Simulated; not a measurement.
# Sn2Sr2, r2SCAN: a self-consistent calculation at fixed positions

Program: an electronic-structure code (development build), plane waves with its own PAW datasets. The cell matches entry 1541229 of the Crystallography Open Database, at 1.010 times its volume per atom.

## Input

Lengths are in Å, energies in eV and positions fractional. Keys for the starting density, mixing and convergence are left out.

```yaml
crystal:
  lattice:
    - [5.080864, 0.0, 0.0]
    - [2.540432, -6.040047, 0.0]
    - [0.0, 0.0, -4.508966]
  atoms:
    - { symbol: Sn, position: [0.423, 0.154, 0.75] }
    - { symbol: Sn, position: [0.577, 0.846, 0.25] }
    - { symbol: Sr, position: [0.137, 0.726, 0.75] }
    - { symbol: Sr, position: [0.863, 0.274, 0.25] }
kpoints:
  mp_grid: { grid: [4, 3, 4], shift: [0.0, 0.0, 0.5] }
magnetization:
  spin_polarized: false
scf:
  occupations: { method: fermi_dirac }
  lower_state_search: "off"
hamiltonian:
  pseudopotentials: { kind: paw }
  xc: r2scan
basis:
  ecutwfc: 500
```

## Result

- Free energy: -19190.7881 eV per cell, -4797.6970 eV per atom (its zero depends on the PAW datasets)
- Energy extrapolated to zero smearing: -19190.7682 eV per cell
- Valence electrons: 48
- k-points at the start of the run: 14
- Spin: not polarised

Electrons near each atom are the smooth valence density's integral over a sphere (radii in Å: Sn 1.40, Sr 1.40). The spheres may overlap, only waves up to 11 Å⁻¹ are summed, and the values aren't ionic charges.

| Atom | Electrons |
|---|---|
| Sn 1 | 12.32 |
| Sn 2 | 12.32 |
| Sr 3 | 8.00 |
| Sr 4 | 8.00 |

Long-wave Fourier components of the smooth valence density, as its integral over the cell times exp(-iG·r), in electrons:

| h k l | d, Å | Re | Im |
|---|---|---|---|
| 0 1 0 | 6.040 | 11.4 | 0.00 |
| 1 0 0 | 4.684 | -10.5 | 0.00 |
| 1 1 0 | 4.684 | -10.5 | 0.00 |
| 0 1 1 | 3.613 | 4.79 | 0.00 |
| 0 1 -1 | 3.613 | -4.79 | 0.00 |
| 1 0 1 | 3.248 | 15.8 | 0.00 |
| 1 0 -1 | 3.248 | -15.8 | 0.00 |
| 1 1 1 | 3.248 | -15.8 | 0.00 |
| 1 1 -1 | 3.248 | 15.8 | 0.00 |
| 1 2 0 | 3.156 | -10.2 | 0.00 |
| 1 -1 0 | 3.156 | -10.2 | 0.00 |
| 0 2 0 | 3.020 | -15.0 | 0.00 |
| 1 2 1 | 2.586 | -17.9 | 0.00 |
| 1 2 -1 | 2.586 | 17.9 | 0.00 |

This state isn't known to be the ground state.
